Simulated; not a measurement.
# O8Mo4, a composed functional: a self-consistent calculation at fixed positions

Program: an electronic-structure code (development build), plane waves with its own PAW datasets. The cell is a slab in vacuum. It was generated, and needn't be a real material.

## Input

Lengths are in Å, energies in eV and positions fractional. Keys for the starting density, mixing and convergence are left out.

```yaml
crystal:
  lattice:
    - [2.760724, 0.0, 0.0]
    - [-0.006585, -4.743657, 0.0]
    - [0.0, 0.0, 21.879157]
  atoms:
    - { symbol: O, position: [0.964879, 0.275356, 0.155942], spin: 0.0 }
    - { symbol: O, position: [0.985519, 0.257913, 0.376173], spin: 0.0 }
    - { symbol: O, position: [0.464658, 0.796647, 0.13086], spin: 0.0 }
    - { symbol: O, position: [0.446709, 0.778386, 0.356061], spin: 0.0 }
    - { symbol: O, position: [0.000217, 0.712531, 0.022189], spin: 0.0 }
    - { symbol: O, position: [0.927927, 0.664255, 0.242227], spin: 0.0 }
    - { symbol: O, position: [0.507012, 0.170588, 0.045272], spin: 0.0 }
    - { symbol: O, position: [0.489539, 0.194607, 0.26282], spin: 0.0 }
    - { symbol: Mo, position: [0.978587, 0.003087, 0.089083], spin: 2.0 }
    - { symbol: Mo, position: [0.958409, 0.971414, 0.310887], spin: 2.0 }
    - { symbol: Mo, position: [0.497659, 0.489138, 0.191571], spin: 2.0 }
    - { symbol: Mo, position: [0.444861, 0.470112, 0.421436], spin: 2.0 }
kpoints:
  mp_grid: { grid: [6, 4, 1], shift: [0.0, 0.0, 0.0] }
magnetization:
  spin_polarized: true
scf:
  occupations: { method: fermi_dirac }
hamiltonian:
  pseudopotentials: { kind: paw }
  xc: { exchange: { rpbe: 0.27, rpw86: 0.73 }, correlation: lyp }
basis:
  ecutwfc: 420
```

## Result

- Free energy: -24520.3178 eV per cell, -2043.3598 eV per atom (its zero depends on the PAW datasets)
- Energy extrapolated to zero smearing: -24520.1865 eV per cell
- Valence electrons: 104
- k-points at the start of the run: 14
- Spin: collinear, with every site's spin moment under 0.01 μB

Electrons near each atom are the smooth valence density's integral over a sphere (radii in Å: O 0.95, Mo 1.40). The spheres may overlap, only waves up to 11 Å⁻¹ are summed, and the values aren't ionic charges.

| Atom | Electrons |
|---|---|
| O 1 | 5.99 |
| O 2 | 5.82 |
| O 3 | 5.93 |
| O 4 | 5.85 |
| O 5 | 5.37 |
| O 6 | 5.86 |
| O 7 | 5.76 |
| O 8 | 5.78 |
| Mo 9 | 13.94 |
| Mo 10 | 13.40 |
| Mo 11 | 13.84 |
| Mo 12 | 12.85 |

Long-wave Fourier components of the smooth valence density, as the integral over the cell of the density times exp(-iG·r), in electrons:

| h k l | d, Å | Re | Im |
|---|---|---|---|
| 0 0 1 | 21.879 | 10.3 | -72.1 |
| 0 0 2 | 10.940 | -11.2 | -4.53 |
| 0 0 3 | 7.293 | 6.61 | -20.4 |
| 0 0 4 | 5.470 | -11.8 | -4.69 |
| 0 1 0 | 4.744 | 1.54 | -1.15 |
| 0 1 1 | 4.636 | 10.2 | 2.01 |
| 0 1 -1 | 4.636 | 12.7 | 4.04 |
| 0 0 5 | 4.376 | 5.65 | -3.94 |
| 0 1 2 | 4.352 | 1.18 | -4.49 |
| 0 1 -2 | 4.352 | 0.55 | 4.19 |
| 0 1 3 | 3.977 | 15.5 | 0.73 |
| 0 1 -3 | 3.977 | 21.3 | 7.84 |
| 0 0 6 | 3.647 | -4.33 | -6.54 |
| 0 1 4 | 3.584 | 0.15 | -33.7 |

This state isn't known to be the ground state.
